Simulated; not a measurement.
# Cu2Cd2Br2S4, a composed functional: a self-consistent calculation at fixed positions

Program: an electronic-structure code (development build), plane waves with its own PAW datasets. The cell is a known structure type with other elements put in, at an estimated volume. It was generated, and needn't be a real material.

## Input

Lengths are in Å, energies in eV and positions fractional. Keys for the starting density, mixing and convergence are left out.

```yaml
crystal:
  lattice:
    - [0.0, 3.823577, 0.0]
    - [6.183768, -1.911788, 0.0]
    - [0.170565, 0.0, -9.132297]
  atoms:
    - { symbol: Cu, position: [0.28313, 0.56626, 0.30409] }
    - { symbol: Cu, position: [0.71687, 0.43374, 0.69591] }
    - { symbol: Cd, position: [0.0, 0.0, 0.5] }
    - { symbol: Cd, position: [0.0, 0.0, 0.0] }
    - { symbol: Br, position: [0.63792, 0.27584, 0.0724] }
    - { symbol: Br, position: [0.36208, 0.72416, 0.9276] }
    - { symbol: S, position: [0.9196, 0.8392, 0.2559] }
    - { symbol: S, position: [0.0804, 0.1608, 0.7441] }
    - { symbol: S, position: [0.3567, 0.7134, 0.5534] }
    - { symbol: S, position: [0.6433, 0.2866, 0.4466] }
kpoints:
  mp_grid: { grid: [5, 3, 2], shift: [0.0, 0.0, 0.0] }
magnetization:
  spin_polarized: false
scf:
  occupations: { method: gaussian, width: 0.0311 }
  lower_state_search: "off"
hamiltonian:
  pseudopotentials: { kind: paw }
  xc:
    exchange: { pbe: { weight: 1.0, kappa: 1.292, mu: 0.1762 } }
    correlation: pbe
basis:
  ecutwfc: 420
```

## Result

- Free energy: -38771.9519 eV per cell, -3877.1952 eV per atom (its zero depends on the PAW datasets)
- Energy extrapolated to zero smearing: -38771.9483 eV per cell
- Valence electrons: 116
- k-points at the start of the run: 16
- Spin: not polarised

Electrons near each atom are the smooth valence density's integral over a sphere (radii in Å: Cu 1.40, Cd 1.40, Br 1.40, S 1.32). The spheres may overlap, only waves up to 11 Å⁻¹ are summed, and the values aren't ionic charges.

| Atom | Electrons |
|---|---|
| Cu 1 | 18.04 |
| Cu 2 | 18.04 |
| Cd 3 | 18.85 |
| Cd 4 | 18.84 |
| Br 5 | 6.06 |
| Br 6 | 6.06 |
| S 7 | 5.24 |
| S 8 | 5.24 |
| S 9 | 5.10 |
| S 10 | 5.10 |

Long-wave Fourier components of the smooth valence density, as its integral over the cell times exp(-iG·r), in electrons:

| h k l | d, Å | Re | Im |
|---|---|---|---|
| 0 0 1 | 9.132 | -11.5 | 0.00 |
| 0 1 0 | 6.183 | 4.78 | 0.00 |
| 0 1 1 | 5.165 | 24.1 | 0.00 |
| 0 1 -1 | 5.076 | -2.67 | 0.00 |
| 0 0 2 | 4.566 | 11.1 | 0.00 |
| 0 1 2 | 3.706 | 36.3 | 0.00 |
| 1 0 0 | 3.653 | 20.3 | 0.00 |
| 1 -1 0 | 3.653 | 20.3 | 0.00 |
| 0 1 -2 | 3.641 | 56.7 | 0.00 |
| 1 -1 -1 | 3.398 | -19.6 | 0.00 |
| 1 0 1 | 3.398 | -19.6 | 0.00 |
| 1 0 -1 | 3.385 | 22.5 | 0.00 |
| 1 -1 1 | 3.385 | 22.5 | 0.00 |
| 0 2 0 | 3.091 | 34.1 | 0.00 |

This state isn't known to be the ground state.
